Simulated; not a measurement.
# S4Ti2Ag2, PBE +U: a self-consistent calculation at fixed positions

Program: an electronic-structure code (development build), plane waves with its own PAW datasets. The cell is a known structure type with other elements put in, at an estimated volume. It was generated, and needn't be a real material.

## Input

Lengths are in Å, energies in eV and positions fractional. Keys for the starting density, mixing and convergence are left out.

```yaml
crystal:
  lattice:
    - [3.99833261, 3.98986961, 0.0]
    - [3.99833261, -3.98986961, 0.0]
    - [3.84933275, 0.0, -4.85317315]
  atoms:
    - { symbol: S, position: [0.998, 0.68, 0.773] }
    - { symbol: S, position: [0.68, 0.998, 0.273] }
    - { symbol: Ti, position: [0.6173, 0.3747, 0.989], spin: 1.0 }
    - { symbol: Ti, position: [0.3747, 0.6173, 0.489], spin: -1.0 }
    - { symbol: S, position: [0.511, 0.275, 0.713] }
    - { symbol: S, position: [0.275, 0.511, 0.213] }
    - { symbol: Ag, position: [0.0947, 0.9053, 0.0] }
    - { symbol: Ag, position: [0.9053, 0.0947, 0.5] }
kpoints:
  mp_grid: { grid: [4, 4, 4], shift: [0.5, 0.5, 0.5] }
magnetization:
  spin_polarized: true
scf:
  occupations: { method: fermi_dirac }
hamiltonian:
  pseudopotentials: { kind: paw }
  xc: pbe
  hubbard:
    projectors: all-electron-ortho-atomic
    sites:
      - { species: Ti, l: d, u_eff: 1.09 }
      - { species: S, l: p, u_eff: 0.0 }
    v: [{ species: [Ti, S], l: [d, p], v: 1.56, r_cut: 2.637 }]
basis:
  ecutwfc: 420
```

## Result

- Free energy: -23795.1668 eV per cell, -2974.3958 eV per atom (its zero depends on the PAW datasets)
- Energy extrapolated to zero smearing: -23795.1032 eV per cell
- Valence electrons: 86
- k-points at the start of the run: 32
- Spin: collinear
- Total spin moment of the cell: about -1.7 μB

Electrons near each atom are the smooth valence density's integral over a sphere (radii in Å: S 1.32, Ti 1.40, Ag 1.40). The spheres may overlap, only waves up to 11 Å⁻¹ are summed, and the values aren't ionic charges. The spin moments are the program's own, from other spheres that don't overlap.

| Atom | Electrons | Spin moment, μB |
|---|---|---|
| S 1 | 5.66 | 0.01 |
| S 2 | 5.66 | 0.01 |
| Ti 3 | 11.49 | -0.54 |
| Ti 4 | 11.49 | -0.54 |
| S 5 | 5.60 | 0.01 |
| S 6 | 5.60 | 0.01 |
| Ag 7 | 18.15 | -0.01 |
| Ag 8 | 18.15 | -0.01 |

Long-wave Fourier components of the smooth valence density, as its integral over the cell times exp(-iG·r), in electrons:

| h k l | d, Å | Re | Im |
|---|---|---|---|
| 0 1 0 | 4.928 | 10.0 | -0.37 |
| 1 0 0 | 4.928 | 10.0 | -0.37 |
| 1 0 1 | 4.836 | -0.12 | -3.73 |
| 0 1 1 | 4.836 | 0.12 | 3.73 |
| 1 -1 0 | 3.990 | 9.40 | 0.00 |
| 1 1 0 | 3.133 | 39.9 | 11.4 |
| 1 -1 1 | 3.082 | 11.4 | -38.2 |
| 1 -1 -1 | 3.082 | -11.4 | -38.2 |
| 1 1 2 | 3.040 | 42.2 | -7.93 |
| 0 1 -1 | 2.834 | -1.70 | 6.21 |
| 1 0 -1 | 2.834 | 1.70 | -6.21 |
| 0 2 1 | 2.824 | -0.30 | 27.5 |
| 2 0 1 | 2.824 | 0.30 | -27.5 |
| 0 1 2 | 2.781 | 9.48 | -0.17 |

This state isn't known to be the ground state.
